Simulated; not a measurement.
# Be5Au, a composed functional: a self-consistent calculation at fixed positions

Program: an electronic-structure code (development build), plane waves with its own PAW datasets. The cell is strained, with displaced atoms. It was generated, and needn't be a real material.

## Input

Lengths are in Å, energies in eV and positions fractional. Keys for the starting density, mixing and convergence are left out.

```yaml
crystal:
  lattice:
    - [-0.013238, 3.050053, 3.043367]
    - [3.006826, -0.035192, 3.06532]
    - [3.015361, 3.080542, -0.043727]
  atoms:
    - { symbol: Be, position: [0.626657, 0.621193, 0.615787] }
    - { symbol: Be, position: [0.137939, 0.648391, 0.569539] }
    - { symbol: Be, position: [0.626737, 0.635163, 0.116439] }
    - { symbol: Be, position: [0.623172, 0.130206, 0.606647] }
    - { symbol: Au, position: [0.008855, 0.970485, 0.038795] }
    - { symbol: Be, position: [0.264457, 0.230482, 0.245701] }
kpoints:
  mp_grid: { grid: [5, 5, 5], shift: [0.5, 0.5, 0.0] }
magnetization:
  spin_polarized: false
scf:
  occupations: { method: fermi_dirac }
  lower_state_search: "off"
hamiltonian:
  pseudopotentials: { kind: paw }
  xc: { exchange: rpbe, correlation: lyp }
basis:
  ecutwfc: 420
```

## Result

- Free energy: -13615.8112 eV per cell, -2269.3019 eV per atom (its zero depends on the PAW datasets)
- Energy extrapolated to zero smearing: -13615.7895 eV per cell
- Valence electrons: 29
- k-points at the start of the run: 63
- Spin: not polarised

Electrons near each atom are the smooth valence density's integral over a sphere (radii in Å: Be 1.31, Au 1.40). The spheres may overlap, only waves up to 11 Å⁻¹ are summed, and the values aren't ionic charges.

| Atom | Electrons |
|---|---|
| Be 1 | 2.40 |
| Be 2 | 2.52 |
| Be 3 | 2.43 |
| Be 4 | 2.40 |
| Au 5 | 18.20 |
| Be 6 | 1.89 |

Long-wave Fourier components of the smooth valence density, as its integral over the cell times exp(-iG·r), in electrons:

| h k l | d, Å | Re | Im |
|---|---|---|---|
| 0 0 1 | 3.563 | 11.4 | -3.11 |
| 0 1 0 | 3.550 | 12.0 | 3.04 |
| 1 0 0 | 3.517 | 11.8 | -0.32 |
| 1 1 1 | 3.497 | 11.8 | -2.05 |
| 1 0 1 | 3.082 | 10.7 | -3.51 |
| 1 1 0 | 3.076 | 11.4 | 1.51 |
| 0 1 1 | 3.018 | 11.3 | -0.78 |
| 0 1 -1 | 2.201 | 7.58 | 3.36 |
| 1 0 -1 | 2.162 | 8.03 | 1.52 |
| 1 -1 0 | 2.158 | 7.87 | -1.93 |
| 1 1 2 | 2.155 | 7.56 | -2.66 |
| 2 1 1 | 2.154 | 7.98 | -1.35 |
| 1 2 1 | 2.146 | 8.01 | 0.54 |
| 1 1 -1 | 1.866 | 5.66 | 2.31 |

This state isn't known to be the ground state.
